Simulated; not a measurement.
# Mg4Ni4Ge4, r2SCAN: a self-consistent calculation at fixed positions

Program: an electronic-structure code (development build), plane waves with its own PAW datasets. The cell is strained, with displaced atoms. It was generated, and needn't be a real material.

## Input

Lengths are in Å, energies in eV and positions fractional. Keys for the starting density, mixing and convergence are left out.

```yaml
crystal:
  lattice:
    - [6.558702, 0.006288, 0.007246]
    - [0.003955, 4.129439, -0.001861]
    - [0.00777, -0.003174, 7.055108]
  atoms:
    - { symbol: Mg, position: [0.028662, 0.258566, 0.66568] }
    - { symbol: Mg, position: [0.494223, 0.717445, 0.204033] }
    - { symbol: Mg, position: [0.503568, 0.248552, 0.806463] }
    - { symbol: Mg, position: [0.009279, 0.820356, 0.319513] }
    - { symbol: Ni, position: [0.359284, 0.227371, 0.457529] }
    - { symbol: Ni, position: [0.179287, 0.726352, 0.923483] }
    - { symbol: Ni, position: [0.848135, 0.259236, 0.050683] }
    - { symbol: Ni, position: [0.655279, 0.722952, 0.527559] }
    - { symbol: Ge, position: [0.196426, 0.262166, 0.089634] }
    - { symbol: Ge, position: [0.300515, 0.766346, 0.62813] }
    - { symbol: Ge, position: [0.727751, 0.241177, 0.383464] }
    - { symbol: Ge, position: [0.808231, 0.776429, 0.890937] }
kpoints:
  mp_grid: { grid: [3, 4, 3], shift: [0.0, 0.0, 0.0] }
magnetization:
  spin_polarized: false
scf:
  occupations: { method: gaussian, width: 0.0427 }
  lower_state_search: "off"
hamiltonian:
  pseudopotentials: { kind: paw }
  xc: r2scan
basis:
  ecutwfc: 500
```

## Result

- Free energy: -48301.5839 eV per cell, -4025.1320 eV per atom (its zero depends on the PAW datasets)
- Energy extrapolated to zero smearing: -48301.5812 eV per cell
- Valence electrons: 168
- k-points at the start of the run: 19
- Spin: not polarised

Electrons near each atom are the smooth valence density's integral over a sphere (radii in Å: Mg 1.40, Ni 1.38, Ge 1.40). The spheres may overlap, only waves up to 11 Å⁻¹ are summed, and the values aren't ionic charges.

| Atom | Electrons |
|---|---|
| Mg 1 | 8.96 |
| Mg 2 | 8.91 |
| Mg 3 | 8.94 |
| Mg 4 | 8.96 |
| Ni 5 | 17.76 |
| Ni 6 | 17.97 |
| Ni 7 | 17.86 |
| Ni 8 | 17.81 |
| Ge 9 | 13.21 |
| Ge 10 | 13.34 |
| Ge 11 | 13.25 |
| Ge 12 | 13.08 |

Long-wave Fourier components of the smooth valence density, as its integral over the cell times exp(-iG·r), in electrons:

| h k l | d, Å | Re | Im |
|---|---|---|---|
| 0 0 1 | 7.055 | -2.30 | 2.35 |
| 1 0 0 | 6.559 | -0.30 | -2.44 |
| 1 0 1 | 4.809 | 39.6 | -2.26 |
| 1 0 -1 | 4.798 | 22.3 | -2.55 |
| 0 1 0 | 4.129 | 0.65 | -1.36 |
| 0 1 -1 | 3.565 | 13.2 | 0.43 |
| 0 1 1 | 3.562 | -22.0 | -2.73 |
| 0 0 2 | 3.527 | 33.2 | 6.56 |
| 1 1 0 | 3.498 | 4.98 | -3.67 |
| 1 -1 0 | 3.491 | 0.86 | 2.65 |
| 2 0 0 | 3.279 | -26.6 | 3.59 |
| 1 1 1 | 3.134 | 8.87 | 2.65 |
| 1 1 -1 | 3.133 | 18.6 | 8.82 |
| 1 -1 1 | 3.132 | -13.6 | 2.49 |

This state isn't known to be the ground state.
